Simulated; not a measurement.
# F6Rb2KCr, PBE: a self-consistent calculation at fixed positions

Program: an electronic-structure code (development build), plane waves with its own PAW datasets. The cell matches entry 1532268 of the Crystallography Open Database, at 0.999 times its volume per atom.

## Input

Lengths are in Å, energies in eV and positions fractional. Keys for the starting density, mixing and convergence are left out.

```yaml
crystal:
  lattice:
    - [0.0, 4.406631, 4.406631]
    - [4.406631, 0.0, 4.406631]
    - [4.406631, 4.406631, 0.0]
  atoms:
    - { symbol: F, position: [0.78, 0.22, 0.22] }
    - { symbol: F, position: [0.22, 0.78, 0.22] }
    - { symbol: F, position: [0.22, 0.78, 0.78] }
    - { symbol: F, position: [0.78, 0.22, 0.78] }
    - { symbol: F, position: [0.22, 0.22, 0.78] }
    - { symbol: F, position: [0.78, 0.78, 0.22] }
    - { symbol: Rb, position: [0.25, 0.25, 0.25] }
    - { symbol: Rb, position: [0.75, 0.75, 0.75] }
    - { symbol: K, position: [0.5, 0.5, 0.5] }
    - { symbol: Cr, position: [0.0, 0.0, 0.0] }
kpoints:
  mp_grid: { grid: [4, 4, 4], shift: [0.0, 0.0, 0.0] }
magnetization:
  spin_polarized: false
scf:
  occupations: { method: gaussian, width: 0.1266 }
  lower_state_search: "off"
hamiltonian:
  pseudopotentials: { kind: paw }
  xc: pbe
basis:
  ecutwfc: 420
```

## Result

- Free energy: -16309.7951 eV per cell, -1630.9795 eV per atom (its zero depends on the PAW datasets)
- Energy extrapolated to zero smearing: -16309.6921 eV per cell
- Valence electrons: 83
- k-points at the start of the run: 8
- Spin: not polarised

Electrons near each atom are the smooth valence density's integral over a sphere (radii in Å: F 0.96, Rb 1.40, K 1.40, Cr 1.40). The spheres may overlap, only waves up to 11 Å⁻¹ are summed, and the values aren't ionic charges.

| Atom | Electrons |
|---|---|
| F 1 | 6.71 |
| F 2 | 6.71 |
| F 3 | 6.71 |
| F 4 | 6.71 |
| F 5 | 6.71 |
| F 6 | 6.71 |
| Rb 7 | 7.45 |
| Rb 8 | 7.45 |
| K 9 | 7.96 |
| Cr 10 | 14.13 |

Long-wave Fourier components of the smooth valence density, as its integral over the cell times exp(-iG·r), in electrons:

| h k l | d, Å | Re | Im |
|---|---|---|---|
| 0 0 1 | 5.088 | 12.0 | 0.00 |
| 0 1 0 | 5.088 | 12.0 | 0.00 |
| 1 0 0 | 5.088 | 12.0 | 0.00 |
| 1 1 1 | 5.088 | 12.0 | 0.00 |
| 0 1 1 | 4.407 | 19.4 | 0.00 |
| 1 0 1 | 4.407 | 19.4 | 0.00 |
| 1 1 0 | 4.407 | 19.4 | 0.00 |
| 0 1 -1 | 3.116 | 13.8 | 0.00 |
| 1 0 -1 | 3.116 | 13.8 | 0.00 |
| 1 1 2 | 3.116 | 13.8 | 0.00 |
| 1 -1 0 | 3.116 | 13.8 | 0.00 |
| 1 2 1 | 3.116 | 13.8 | 0.00 |
| 2 1 1 | 3.116 | 13.8 | 0.00 |
| 0 1 2 | 2.657 | 2.34 | 0.00 |

This state isn't known to be the ground state.
